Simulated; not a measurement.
# O6Pb2Ti2, PBE +U: a self-consistent calculation at fixed positions

Program: an electronic-structure code (development build), plane waves with its own PAW datasets. The cell matches entry 1521255 of the Crystallography Open Database, at 0.977 times its volume per atom.

## Input

Lengths are in Å, energies in eV and positions fractional. Keys for the starting density, mixing and convergence are left out.

```yaml
crystal:
  lattice:
    - [7.74771402, 0.0, 0.0]
    - [0.0, 3.87385701, 0.0]
    - [0.0, 0.0, 4.10298009]
  atoms:
    - { symbol: O, position: [0.25, 0.0, 0.613] }
    - { symbol: O, position: [0.75, 0.0, 0.613] }
    - { symbol: O, position: [0.0, 0.5, 0.613] }
    - { symbol: O, position: [0.5, 0.5, 0.613] }
    - { symbol: O, position: [0.25, 0.5, 0.1339] }
    - { symbol: O, position: [0.75, 0.5, 0.1339] }
    - { symbol: Pb, position: [0.0, 0.0, 0.0] }
    - { symbol: Pb, position: [0.5, 0.0, 0.0] }
    - { symbol: Ti, position: [0.25, 0.5, 0.5281] }
    - { symbol: Ti, position: [0.75, 0.5, 0.5281] }
kpoints:
  mp_grid: { grid: [3, 5, 5], shift: [0.5, 0.5, 0.0] }
magnetization:
  spin_polarized: true
scf:
  occupations: { method: fermi_dirac, width: 0.0708 }
hamiltonian:
  pseudopotentials: { kind: paw }
  xc: pbe
  hubbard:
    projectors: all-electron-ortho-atomic
    sites: [{ species: Ti, l: d, u_eff: 2.43 }]
basis:
  ecutwfc: 420
```

## Result

- Free energy: -32219.8052 eV per cell, -3221.9805 eV per atom (its zero depends on the PAW datasets)
- Energy extrapolated to zero smearing: -32219.8052 eV per cell
- Valence electrons: 88
- k-points at the start of the run: 18
- Spin: collinear, with every site's spin moment under 0.01 μB

Electrons near each atom are the smooth valence density's integral over a sphere (radii in Å: O 0.95, Pb 1.40, Ti 1.40). The spheres may overlap, only waves up to 11 Å⁻¹ are summed, and the values aren't ionic charges.

| Atom | Electrons |
|---|---|
| O 1 | 5.74 |
| O 2 | 5.74 |
| O 3 | 5.74 |
| O 4 | 5.74 |
| O 5 | 5.84 |
| O 6 | 5.84 |
| Pb 7 | 11.86 |
| Pb 8 | 11.86 |
| Ti 9 | 12.63 |
| Ti 10 | 12.63 |

Long-wave Fourier components of the smooth valence density, as its integral over the cell times exp(-iG·r), in electrons:

| h k l | d, Å | Re | Im |
|---|---|---|---|
| 0 0 1 | 4.103 | -6.98 | 8.81 |
| 0 1 0 | 3.874 | -8.63 | 0.00 |
| 2 0 0 | 3.874 | -8.63 | 0.00 |
| 0 1 1 | 2.817 | 21.7 | 4.03 |
| 0 1 -1 | 2.817 | 21.7 | -4.03 |
| 2 0 1 | 2.817 | 21.7 | 4.03 |
| 2 0 -1 | 2.817 | 21.7 | -4.03 |
| 2 1 0 | 2.739 | 18.3 | 0.00 |
| 2 -1 0 | 2.739 | 18.3 | 0.00 |
| 2 1 1 | 2.278 | 15.2 | -12.9 |
| 2 1 -1 | 2.278 | 15.2 | 12.9 |
| 2 -1 1 | 2.278 | 15.2 | -12.9 |
| 2 -1 -1 | 2.278 | 15.2 | 12.9 |
| 0 0 2 | 2.051 | 19.3 | -22.3 |

This state isn't known to be the ground state.
